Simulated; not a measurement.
# HgN2Dy2, a composed functional: a self-consistent calculation at fixed positions

Program: an electronic-structure code (development build), plane waves with its own PAW datasets. The cell is a known structure type with other elements put in, at an estimated volume. It was generated, and needn't be a real material.

## Input

Lengths are in Å, energies in eV and positions fractional. Keys for the starting density, mixing and convergence are left out.

```yaml
crystal:
  lattice:
    - [0.0, 3.88422656, 0.0]
    - [3.88422656, 0.0, 0.0]
    - [1.94211328, 1.94211328, -6.49118675]
  atoms:
    - { symbol: Hg, position: [0.0, 0.0, 0.0] }
    - { symbol: "N", position: [0.25, 0.75, 0.5] }
    - { symbol: "N", position: [0.75, 0.25, 0.5] }
    - { symbol: Dy, position: [0.344, 0.344, 0.312] }
    - { symbol: Dy, position: [0.656, 0.656, 0.688] }
kpoints:
  mp_grid: { grid: [5, 5, 3], shift: [0.0, 0.0, 0.0] }
magnetization:
  spin_polarized: false
scf:
  occupations: { method: gaussian, width: 0.0696 }
  lower_state_search: "off"
hamiltonian:
  pseudopotentials: { kind: paw }
  xc:
    exchange: { pbe: { weight: 1.0, kappa: 1.154, mu: 0.1281 } }
    correlation: { pbe: { weight: 1.0, beta: 0.0611 } }
basis:
  ecutwfc: 420
```

## Result

- Free energy: -35410.8384 eV per cell, -7082.1677 eV per atom (its zero depends on the PAW datasets)
- Energy extrapolated to zero smearing: -35410.7526 eV per cell
- Valence electrons: 70
- k-points at the start of the run: 24
- Spin: not polarised

Electrons near each atom are the smooth valence density's integral over a sphere (radii in Å: Hg 1.40, N 1.02, Dy 1.40). The spheres may overlap, only waves up to 11 Å⁻¹ are summed, and the values aren't ionic charges.

| Atom | Electrons |
|---|---|
| Hg 1 | 18.52 |
| N 2 | 4.70 |
| N 3 | 4.70 |
| Dy 4 | 18.08 |
| Dy 5 | 18.08 |

Long-wave Fourier components of the smooth valence density, as its integral over the cell times exp(-iG·r), in electrons:

| h k l | d, Å | Re | Im |
|---|---|---|---|
| 0 0 1 | 6.491 | -5.02 | 0.00 |
| 0 1 0 | 3.721 | -1.53 | 0.00 |
| 0 1 1 | 3.721 | -1.53 | 0.00 |
| 1 0 0 | 3.721 | -1.53 | 0.00 |
| 1 0 1 | 3.721 | -1.53 | 0.00 |
| 0 0 2 | 3.246 | 1.66 | 0.00 |
| 0 1 2 | 2.891 | 36.2 | 0.00 |
| 0 1 -1 | 2.891 | 36.2 | 0.00 |
| 1 0 2 | 2.891 | 36.2 | 0.00 |
| 1 0 -1 | 2.891 | 36.2 | 0.00 |
| 1 1 1 | 2.747 | 28.8 | 0.00 |
| 1 -1 0 | 2.747 | 28.8 | 0.00 |
| 1 1 0 | 2.530 | 7.93 | 0.00 |
| 1 1 2 | 2.530 | 7.93 | 0.00 |

This state isn't known to be the ground state.
